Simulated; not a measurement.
# P2Al2La, revPBE: a self-consistent calculation at fixed positions

Program: an electronic-structure code (development build), plane waves with its own PAW datasets. The cell is a known structure type with other elements put in, at an estimated volume. It was generated, and needn't be a real material.

## Input

Lengths are in Å, energies in eV and positions fractional. Keys for the starting density, mixing and convergence are left out.

```yaml
crystal:
  lattice:
    - [2.140605, 3.707635, 0.0]
    - [-2.140605, 3.707635, 0.0]
    - [0.0, 0.0, 6.987229]
  atoms:
    - { symbol: P, position: [0.3333, 0.3334, 0.27192] }
    - { symbol: P, position: [0.6667, 0.6666, 0.72808] }
    - { symbol: Al, position: [0.3333, 0.3334, 0.6387] }
    - { symbol: Al, position: [0.6667, 0.6666, 0.3613] }
    - { symbol: La, position: [0.0, 0.0, 0.0] }
kpoints:
  mp_grid: { grid: [5, 5, 3], shift: [0.0, 0.0, 0.0] }
magnetization:
  spin_polarized: false
scf:
  occupations: { method: cold, width: 0.0438 }
  lower_state_search: "off"
hamiltonian:
  pseudopotentials: { kind: paw }
  xc: revpbe
basis:
  ecutwfc: 420
```

## Result

- Free energy: -8855.2413 eV per cell, -1771.0483 eV per atom (its zero depends on the PAW datasets)
- Energy extrapolated to zero smearing: -8855.2409 eV per cell
- Valence electrons: 27
- k-points at the start of the run: 24
- Spin: not polarised

Electrons near each atom are the smooth valence density's integral over a sphere (radii in Å: P 1.39, Al 1.40, La 1.40). The spheres may overlap, only waves up to 11 Å⁻¹ are summed, and the values aren't ionic charges.

| Atom | Electrons |
|---|---|
| P 1 | 4.58 |
| P 2 | 4.58 |
| Al 3 | 2.02 |
| Al 4 | 2.02 |
| La 5 | 8.24 |

Long-wave Fourier components of the smooth valence density, as its integral over the cell times exp(-iG·r), in electrons:

| h k l | d, Å | Re | Im |
|---|---|---|---|
| 0 0 1 | 6.987 | 4.89 | 0.00 |
| 0 1 0 | 3.708 | 1.89 | 0.00 |
| 1 1 0 | 3.708 | 1.90 | 0.00 |
| 1 0 0 | 3.708 | 1.90 | 0.00 |
| 0 0 2 | 3.494 | 0.16 | 0.00 |
| 0 1 1 | 3.275 | 2.49 | 0.00 |
| 0 1 -1 | 3.275 | 8.04 | 0.00 |
| 1 1 1 | 3.275 | 8.05 | 0.00 |
| 1 1 -1 | 3.275 | 2.49 | 0.00 |
| 1 0 1 | 3.275 | 2.49 | 0.00 |
| 1 0 -1 | 3.275 | 8.05 | 0.00 |
| 0 1 2 | 2.543 | 4.37 | 0.00 |
| 0 1 -2 | 2.543 | 3.58 | 0.00 |
| 1 0 2 | 2.543 | 4.37 | 0.00 |

This state isn't known to be the ground state.
